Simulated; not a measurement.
# Br2Cs2F8, PBE: a self-consistent calculation at fixed positions

Program: an electronic-structure code (development build), plane waves with its own PAW datasets. The cell is a known structure type with other elements put in, then strained and with its atoms displaced. It was generated, and needn't be a real material.

## Input

Lengths are in Å, energies in eV and positions fractional. Keys for the starting density, mixing and convergence are left out.

```yaml
crystal:
  lattice:
    - [-0.017866, 5.989414, -0.082896]
    - [6.385203, -0.017866, -0.089224]
    - [3.26449, 3.060863, -5.712137]
  atoms:
    - { symbol: Br, position: [0.491032, 0.982211, 0.011377] }
    - { symbol: Br, position: [0.006465, 0.504114, 0.005848] }
    - { symbol: Cs, position: [0.739989, 0.75262, 0.503074] }
    - { symbol: Cs, position: [0.257012, 0.246024, 0.505124] }
    - { symbol: F, position: [0.541471, 0.022728, 0.243549] }
    - { symbol: F, position: [0.038994, 0.236449, 0.241268] }
    - { symbol: F, position: [0.214445, 0.715026, 0.247658] }
    - { symbol: F, position: [0.725632, 0.531007, 0.242105] }
    - { symbol: F, position: [0.9576, 0.766015, 0.759501] }
    - { symbol: F, position: [0.467852, 0.956229, 0.769853] }
    - { symbol: F, position: [0.270881, 0.454726, 0.763664] }
    - { symbol: F, position: [0.778287, 0.295398, 0.746942] }
kpoints:
  mp_grid: { grid: [4, 4, 3], shift: [0.0, 0.5, 0.5] }
magnetization:
  spin_polarized: false
scf:
  occupations: { method: fermi_dirac }
  lower_state_search: "off"
hamiltonian:
  pseudopotentials: { kind: paw }
  xc: pbe
basis:
  ecutwfc: 420
```

## Result

- Free energy: -23370.9633 eV per cell, -1947.5803 eV per atom (its zero depends on the PAW datasets)
- Energy extrapolated to zero smearing: -23370.9633 eV per cell
- Valence electrons: 88
- k-points at the start of the run: 24
- Spin: not polarised

Electrons near each atom are the smooth valence density's integral over a sphere (radii in Å: Br 1.40, Cs 1.40, F 0.96). The spheres may overlap, only waves up to 11 Å⁻¹ are summed, and the values aren't ionic charges.

| Atom | Electrons |
|---|---|
| Br 1 | 6.48 |
| Br 2 | 6.58 |
| Cs 3 | 6.78 |
| Cs 4 | 6.77 |
| F 5 | 6.67 |
| F 6 | 6.69 |
| F 7 | 6.70 |
| F 8 | 6.69 |
| F 9 | 6.67 |
| F 10 | 6.68 |
| F 11 | 6.67 |
| F 12 | 6.64 |

Long-wave Fourier components of the smooth valence density, as the integral over the cell of the density times exp(-iG·r), in electrons:

| h k l | d, Å | Re | Im |
|---|---|---|---|
| 0 0 1 | 5.623 | 0.07 | -0.17 |
| 0 1 1 | 5.620 | 0.15 | 0.39 |
| 0 1 0 | 5.485 | -1.76 | 0.99 |
| 1 0 1 | 5.346 | 0.06 | -1.01 |
| 1 0 0 | 5.226 | 0.05 | 0.16 |
| 1 -1 0 | 4.381 | -14.0 | 0.74 |
| 1 1 1 | 4.353 | -13.0 | -0.50 |
| 1 1 2 | 3.510 | -13.7 | -0.18 |
| 1 -1 1 | 3.457 | -13.6 | 1.54 |
| 1 -1 -1 | 3.455 | -15.6 | -0.68 |
| 1 1 0 | 3.379 | -16.7 | -0.97 |
| 0 1 2 | 3.273 | 0.46 | 0.55 |
| 1 0 2 | 3.217 | 0.45 | -1.63 |
| 0 1 -1 | 3.193 | -0.05 | 1.14 |

This state isn't known to be the ground state.
